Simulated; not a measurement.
# Cl8Li6Mg, PBE: a self-consistent calculation at fixed positions

Program: an electronic-structure code (development build), plane waves with its own PAW datasets. The cell is a crystal's, with a point defect. It was generated, and needn't be a real material.

## Input

Lengths are in Å, energies in eV and positions fractional. Keys for the starting density, mixing and convergence are left out.

```yaml
crystal:
  lattice:
    - [-0.146767, 5.273839, 5.230234]
    - [4.981223, 0.130796, 4.952671]
    - [5.237986, 5.25304, -0.125967]
  atoms:
    - { symbol: Cl, position: [0.743934, 0.245839, 0.263107] }
    - { symbol: Cl, position: [0.222796, 0.755242, 0.251047] }
    - { symbol: Li, position: [0.238256, 0.805405, 0.723979] }
    - { symbol: Cl, position: [0.715535, 0.240099, 0.763456] }
    - { symbol: Cl, position: [0.184838, 0.255127, 0.738244] }
    - { symbol: Cl, position: [0.769351, 0.751622, 0.250038] }
    - { symbol: Cl, position: [0.327472, 0.236303, 0.201403] }
    - { symbol: Cl, position: [0.76918, 0.732546, 0.735024] }
    - { symbol: Li, position: [0.544573, 0.975041, 0.988825] }
    - { symbol: Cl, position: [0.525255, 0.984314, 0.493355] }
    - { symbol: Li, position: [0.02881, 0.501034, 0.466309] }
    - { symbol: Li, position: [0.001613, 0.437547, 0.027446] }
    - { symbol: Li, position: [0.524736, 0.418014, 0.996969] }
    - { symbol: Li, position: [0.019827, 0.003169, 0.522053] }
    - { symbol: Mg, position: [0.996757, 0.972003, 0.999897] }
kpoints:
  mp_grid: { grid: [3, 3, 3], shift: [0.0, 0.0, 0.5] }
magnetization:
  spin_polarized: true
scf:
  occupations: { method: fermi_dirac }
hamiltonian:
  pseudopotentials: { kind: paw }
  xc: pbe
total_charge: 1
basis:
  ecutwfc: 420
```

## Result

- Free energy: -11808.0953 eV per cell, -787.2064 eV per atom (its zero depends on the PAW datasets)
- Energy extrapolated to zero smearing: -11808.0433 eV per cell
- Valence electrons: 83
- k-points at the start of the run: 14
- Spin: collinear
- Total spin moment of the cell: about 0.8 μB

Electrons near each atom are the smooth valence density's integral over a sphere (radii in Å: Cl 1.28, Li 1.40, Mg 1.40). The spheres may overlap, only waves up to 11 Å⁻¹ are summed, and the values aren't ionic charges. The spin moments are the program's own, from other spheres that don't overlap.

| Atom | Electrons | Spin moment, μB |
|---|---|---|
| Cl 1 | 6.25 | 0.01 |
| Cl 2 | 6.22 | 0.00 |
| Li 3 | 2.44 | -0.01 |
| Cl 4 | 6.26 | 0.00 |
| Cl 5 | 6.23 | 0.04 |
| Cl 6 | 6.24 | 0.06 |
| Cl 7 | 6.27 | 0.05 |
| Cl 8 | 6.16 | 0.15 |
| Li 9 | 2.74 | 0.00 |
| Cl 10 | 6.17 | 0.38 |
| Li 11 | 2.85 | 0.00 |
| Li 12 | 2.63 | 0.00 |
| Li 13 | 3.36 | 0.00 |
| Li 14 | 2.43 | 0.00 |
| Mg 15 | 9.01 | -0.01 |

Long-wave Fourier components of the smooth valence density, as its integral over the cell times exp(-iG·r), in electrons:

| h k l | d, Å | Re | Im |
|---|---|---|---|
| 1 0 0 | 6.148 | 6.17 | 6.24 |
| 0 0 1 | 6.115 | 5.85 | -4.21 |
| 1 1 1 | 5.918 | 16.2 | -0.50 |
| 0 1 0 | 5.721 | 13.5 | -3.51 |
| 1 0 1 | 5.195 | 3.20 | 2.17 |
| 0 1 1 | 5.170 | 4.90 | -2.31 |
| 1 1 0 | 5.141 | -2.34 | 5.26 |
| 1 0 -1 | 3.797 | 7.70 | -1.78 |
| 2 1 1 | 3.711 | 0.26 | -7.05 |
| 1 1 2 | 3.708 | 2.48 | 3.62 |
| 1 -1 0 | 3.623 | 2.69 | -4.06 |
| 0 1 -1 | 3.600 | -1.11 | -3.10 |
| 1 2 1 | 3.510 | 8.52 | 5.08 |
| 0 1 2 | 3.198 | 8.08 | 1.33 |

This state isn't known to be the ground state.
